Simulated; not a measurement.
# K4As2F8Au2, r2SCAN: a self-consistent calculation at fixed positions

Program: an electronic-structure code (development build), plane waves with its own PAW datasets. The cell is a known structure type with other elements put in, then strained and with its atoms displaced. It was generated, and needn't be a real material.

## Input

Lengths are in Å, energies in eV and positions fractional. Keys for the starting density, mixing and convergence are left out.

```yaml
crystal:
  lattice:
    - [5.935562, 0.081335, 0.126205]
    - [0.084214, 6.200855, -0.017342]
    - [-0.221445, -0.029837, 8.626504]
  atoms:
    - { symbol: K, position: [0.455633, 0.24921, 0.833427] }
    - { symbol: K, position: [0.547198, 0.748918, 0.164602] }
    - { symbol: As, position: [0.263304, 0.245581, 0.279899] }
    - { symbol: As, position: [0.733689, 0.747359, 0.722729] }
    - { symbol: F, position: [0.305153, 0.241192, 0.494322] }
    - { symbol: F, position: [0.698604, 0.75407, 0.511267] }
    - { symbol: F, position: [0.904487, 0.9999, 0.763782] }
    - { symbol: F, position: [0.098063, 0.511598, 0.249236] }
    - { symbol: F, position: [0.096974, 0.991107, 0.236687] }
    - { symbol: F, position: [0.903397, 0.500354, 0.755832] }
    - { symbol: Au, position: [0.995538, 0.499095, 0.000989] }
    - { symbol: Au, position: [0.005405, 0.99795, 0.001514] }
    - { symbol: K, position: [0.779955, 0.253909, 0.461912] }
    - { symbol: K, position: [0.210425, 0.744991, 0.532876] }
    - { symbol: F, position: [0.520525, 0.250803, 0.175405] }
    - { symbol: F, position: [0.475438, 0.750152, 0.826659] }
kpoints:
  mp_grid: { grid: [3, 3, 2], shift: [0.0, 0.0, 0.0] }
magnetization:
  spin_polarized: false
scf:
  occupations: { method: fermi_dirac }
  lower_state_search: "off"
hamiltonian:
  pseudopotentials: { kind: paw }
  xc: r2scan
basis:
  ecutwfc: 500
```

## Result

- Free energy: -48701.0424 eV per cell, -3043.8151 eV per atom (its zero depends on the PAW datasets)
- Energy extrapolated to zero smearing: -48700.9970 eV per cell
- Valence electrons: 160
- k-points at the start of the run: 10
- Spin: not polarised

Electrons near each atom are the smooth valence density's integral over a sphere (radii in Å: K 1.40, As 1.40, F 0.96, Au 1.40). The spheres may overlap, only waves up to 11 Å⁻¹ are summed, and the values aren't ionic charges.

| Atom | Electrons |
|---|---|
| K 1 | 7.81 |
| K 2 | 7.81 |
| As 3 | 14.93 |
| As 4 | 15.14 |
| F 5 | 6.75 |
| F 6 | 6.76 |
| F 7 | 6.76 |
| F 8 | 6.74 |
| F 9 | 6.77 |
| F 10 | 6.78 |
| Au 11 | 17.84 |
| Au 12 | 17.87 |
| K 13 | 7.81 |
| K 14 | 7.81 |
| F 15 | 6.77 |
| F 16 | 6.77 |

Long-wave Fourier components of the smooth valence density, as its integral over the cell times exp(-iG·r), in electrons:

| h k l | d, Å | Re | Im |
|---|---|---|---|
| 0 0 1 | 8.629 | 17.5 | -0.28 |
| 0 1 0 | 6.199 | 0.19 | 1.00 |
| 1 0 0 | 5.935 | 24.5 | -0.15 |
| 0 1 -1 | 5.050 | 27.6 | 0.92 |
| 0 1 1 | 5.019 | -26.4 | -0.02 |
| 1 0 -1 | 4.900 | 53.6 | 0.67 |
| 1 0 1 | 4.880 | -9.62 | -0.32 |
| 1 1 0 | 4.346 | -24.5 | -0.50 |
| 0 0 2 | 4.315 | -6.43 | 0.30 |
| 1 -1 0 | 4.230 | 23.9 | -2.70 |
| 1 1 -1 | 3.894 | 1.01 | -0.52 |
| 1 1 1 | 3.870 | 6.83 | -1.97 |
| 1 -1 1 | 3.800 | -5.51 | 0.32 |
| 1 -1 -1 | 3.796 | 1.01 | -0.91 |

This state isn't known to be the ground state.
